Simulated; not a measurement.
# Ge2Li2Al2, PBE: a self-consistent calculation at fixed positions

Program: an electronic-structure code (development build), plane waves with its own PAW datasets. The cell is strained, with displaced atoms. It was generated, and needn't be a real material.

## Input

Lengths are in Å, energies in eV and positions fractional. Keys for the starting density, mixing and convergence are left out.

```yaml
crystal:
  lattice:
    - [-2.99597, 0.003385, 2.9528]
    - [2.962378, -0.065913, 2.919208]
    - [-0.069299, 5.890366, -0.062528]
  atoms:
    - { symbol: Ge, position: [0.980998, 0.018986, 0.501011] }
    - { symbol: Ge, position: [0.508626, 0.489168, 0.995233] }
    - { symbol: Li, position: [0.016984, 0.534675, 0.716755] }
    - { symbol: Li, position: [0.499703, 0.987697, 0.279022] }
    - { symbol: Al, position: [0.998348, 0.489344, 0.222868] }
    - { symbol: Al, position: [0.542431, 0.011928, 0.727351] }
kpoints:
  mp_grid: { grid: [4, 4, 3], shift: [0.5, 0.0, 0.5] }
magnetization:
  spin_polarized: false
scf:
  occupations: { method: fermi_dirac, width: 0.062 }
  lower_state_search: "off"
hamiltonian:
  pseudopotentials: { kind: paw }
  xc: pbe
basis:
  ecutwfc: 420
```

## Result

- Free energy: -10075.4971 eV per cell, -1679.2495 eV per atom (its zero depends on the PAW datasets)
- Energy extrapolated to zero smearing: -10075.4958 eV per cell
- Valence electrons: 40
- k-points at the start of the run: 24
- Spin: not polarised

Electrons near each atom are the smooth valence density's integral over a sphere (radii in Å: Ge 1.40, Li 1.40, Al 1.40). The spheres may overlap, only waves up to 11 Å⁻¹ are summed, and the values aren't ionic charges.

| Atom | Electrons |
|---|---|
| Ge 1 | 13.34 |
| Ge 2 | 13.23 |
| Li 3 | 2.98 |
| Li 4 | 3.00 |
| Al 5 | 2.15 |
| Al 6 | 2.21 |

Long-wave Fourier components of the smooth valence density, as the integral over the cell of the density times exp(-iG·r), in electrons:

| h k l | d, Å | Re | Im |
|---|---|---|---|
| 0 0 1 | 5.888 | -0.93 | 0.46 |
| 1 0 0 | 4.206 | -0.03 | 2.12 |
| 0 1 0 | 4.157 | 0.01 | -1.66 |
| 0 1 -1 | 3.448 | -20.9 | 2.94 |
| 1 0 1 | 3.425 | -20.7 | 1.45 |
| 1 0 -1 | 3.421 | -20.7 | -2.80 |
| 0 1 1 | 3.346 | -21.0 | -2.20 |
| 1 -1 0 | 2.978 | 14.4 | 1.16 |
| 0 0 2 | 2.944 | 15.0 | 0.08 |
| 1 1 0 | 2.935 | 14.8 | 0.71 |
| 1 -1 1 | 2.683 | 1.16 | -2.93 |
| 1 1 -1 | 2.650 | 1.44 | -0.44 |
| 1 -1 -1 | 2.633 | 0.55 | -3.57 |
| 1 1 1 | 2.605 | -0.15 | 0.43 |

This state isn't known to be the ground state.
